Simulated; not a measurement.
# Ni3Al3Tb3, r2SCAN: a self-consistent calculation at fixed positions

Program: an electronic-structure code (development build), plane waves with its own PAW datasets. The cell is strained, with displaced atoms. It was generated, and needn't be a real material.

## Input

Lengths are in Å, energies in eV and positions fractional. Keys for the starting density, mixing and convergence are left out.

```yaml
crystal:
  lattice:
    - [7.214477, -0.060307, 0.000861]
    - [-3.659466, 6.050208, -0.08084]
    - [0.000496, -0.053494, 3.910789]
  atoms:
    - { symbol: Ni, position: [0.015374, 0.018957, 0.511724] }
    - { symbol: Al, position: [0.259004, 0.007573, 0.012578] }
    - { symbol: Al, position: [0.756136, 0.746603, 0.988774] }
    - { symbol: Al, position: [0.989088, 0.247732, 0.97252] }
    - { symbol: Ni, position: [0.325079, 0.656583, 0.019414] }
    - { symbol: Ni, position: [0.668358, 0.327846, 0.994146] }
    - { symbol: Tb, position: [0.562329, 0.006837, 0.5036] }
    - { symbol: Tb, position: [0.443849, 0.444154, 0.444869] }
    - { symbol: Tb, position: [0.010794, 0.545379, 0.465741] }
kpoints:
  mp_grid: { grid: [3, 3, 5], shift: [0.0, 0.5, 0.0] }
magnetization:
  spin_polarized: false
scf:
  occupations: { method: fermi_dirac }
  lower_state_search: standard
hamiltonian:
  pseudopotentials: { kind: paw }
  xc: r2scan
basis:
  ecutwfc: 500
```

## Result

- Free energy: -49014.7432 eV per cell, -5446.0826 eV per atom (its zero depends on the PAW datasets)
- Energy extrapolated to zero smearing: -49014.5668 eV per cell
- Valence electrons: 120
- k-points at the start of the run: 23
- Spin: not polarised

Electrons near each atom are the smooth valence density's integral over a sphere (radii in Å: Ni 1.38, Al 1.40, Tb 1.40). The spheres may overlap, only waves up to 11 Å⁻¹ are summed, and the values aren't ionic charges.

| Atom | Electrons |
|---|---|
| Ni 1 | 17.57 |
| Al 2 | 2.10 |
| Al 3 | 2.04 |
| Al 4 | 2.20 |
| Ni 5 | 17.74 |
| Ni 6 | 17.75 |
| Tb 7 | 16.88 |
| Tb 8 | 16.90 |
| Tb 9 | 16.92 |

Long-wave Fourier components of the smooth valence density, as its integral over the cell times exp(-iG·r), in electrons:

| h k l | d, Å | Re | Im |
|---|---|---|---|
| 1 -1 0 | 6.234 | -13.7 | 2.86 |
| 1 0 0 | 6.141 | -11.3 | -2.32 |
| 0 1 0 | 6.018 | -13.2 | -4.68 |
| 0 0 1 | 3.910 | -21.5 | -7.34 |
| 2 -1 0 | 3.607 | 27.6 | -14.7 |
| 1 -2 0 | 3.532 | 29.6 | 12.5 |
| 1 1 0 | 3.481 | 28.4 | 15.3 |
| 1 -1 1 | 3.333 | -15.4 | -1.90 |
| 0 1 -1 | 3.320 | -19.3 | -6.54 |
| 1 0 -1 | 3.319 | -12.9 | -1.45 |
| 1 -1 -1 | 3.292 | -17.6 | -1.49 |
| 1 0 1 | 3.278 | -20.4 | 4.13 |
| 0 1 1 | 3.239 | -16.4 | 10.4 |
| 2 -2 0 | 3.117 | 32.1 | -1.36 |

This state isn't known to be the ground state.
